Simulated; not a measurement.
# SmO, r2SCAN +U with spin-orbit coupling: a self-consistent calculation at fixed positions

Program: an electronic-structure code (development build), plane waves with its own PAW datasets. The cell is a known structure type with other elements put in, at an estimated volume. It was generated, and needn't be a real material.

## Input

Lengths are in Å, energies in eV and positions fractional. Keys for the starting density, mixing and convergence are left out.

```yaml
crystal:
  lattice:
    - [0.0, 2.59215131, 2.59215131]
    - [2.59215131, 0.0, 2.59215131]
    - [2.59215131, 2.59215131, 0.0]
  atoms:
    - { symbol: Sm, position: [0.0, 0.0, 0.0] }
    - { symbol: O, position: [0.5, 0.5, 0.5] }
kpoints:
  mp_grid: { grid: [6, 6, 6], shift: [0.0, 0.0, 0.0] }
magnetization:
  noncollinear: true
  spin_orbit: true
scf:
  occupations: { method: fermi_dirac, width: 0.0172 }
hamiltonian:
  pseudopotentials: { kind: paw_fr }
  xc: r2scan
  hubbard:
    projectors: all-electron-ortho-atomic
    sites: [{ species: Sm, l: f, u: 4.57, j: 0.76 }]
basis:
  ecutwfc: 500
```

## Result

- Free energy: -8808.9050 eV per cell, -4404.4525 eV per atom (its zero depends on the PAW datasets)
- Energy extrapolated to zero smearing: -8808.9046 eV per cell
- Valence electrons: 22
- k-points at the start of the run: 16
- Spin: spinor wavefunctions, with every site's spin moment under 0.01 μB

Electrons near each atom are the smooth valence density's integral over a sphere (radii in Å: Sm 1.40, O 0.95). The spheres may overlap, only waves up to 11 Å⁻¹ are summed, and the values aren't ionic charges.

| Atom | Electrons |
|---|---|
| Sm 1 | 13.82 |
| O 2 | 5.64 |

Eigenvalues of the Hubbard occupation matrices (spin and orbital together):

- Sm 1 4f: 0.00 0.00 0.00 0.00 0.00 0.00 0.01 0.01 0.97 0.97 0.97 0.97 0.97 0.97

Long-wave Fourier components of the smooth valence density, as its integral over the cell times exp(-iG·r), in electrons:

| h k l | d, Å | Re | Im |
|---|---|---|---|
| 0 0 1 | 2.993 | 4.26 | 0.00 |
| 0 1 0 | 2.993 | 4.26 | 0.00 |
| 1 0 0 | 2.993 | 4.26 | 0.00 |
| 1 1 1 | 2.993 | 4.26 | 0.00 |
| 0 1 1 | 2.592 | 11.7 | 0.00 |
| 1 0 1 | 2.592 | 11.7 | 0.00 |
| 1 1 0 | 2.592 | 11.7 | 0.00 |
| 0 1 -1 | 1.833 | 7.02 | 0.00 |
| 1 0 -1 | 1.833 | 7.02 | 0.00 |
| 1 1 2 | 1.833 | 7.02 | 0.00 |
| 1 2 1 | 1.833 | 7.02 | 0.00 |
| 1 -1 0 | 1.833 | 7.02 | 0.00 |
| 2 1 1 | 1.833 | 7.02 | 0.00 |
| 0 1 2 | 1.563 | 1.15 | 0.00 |

A later search on this cell and these settings reached a lower state, so the state above isn't the ground state. An open f shell has many self-consistent states, and a run often ends in a higher one.
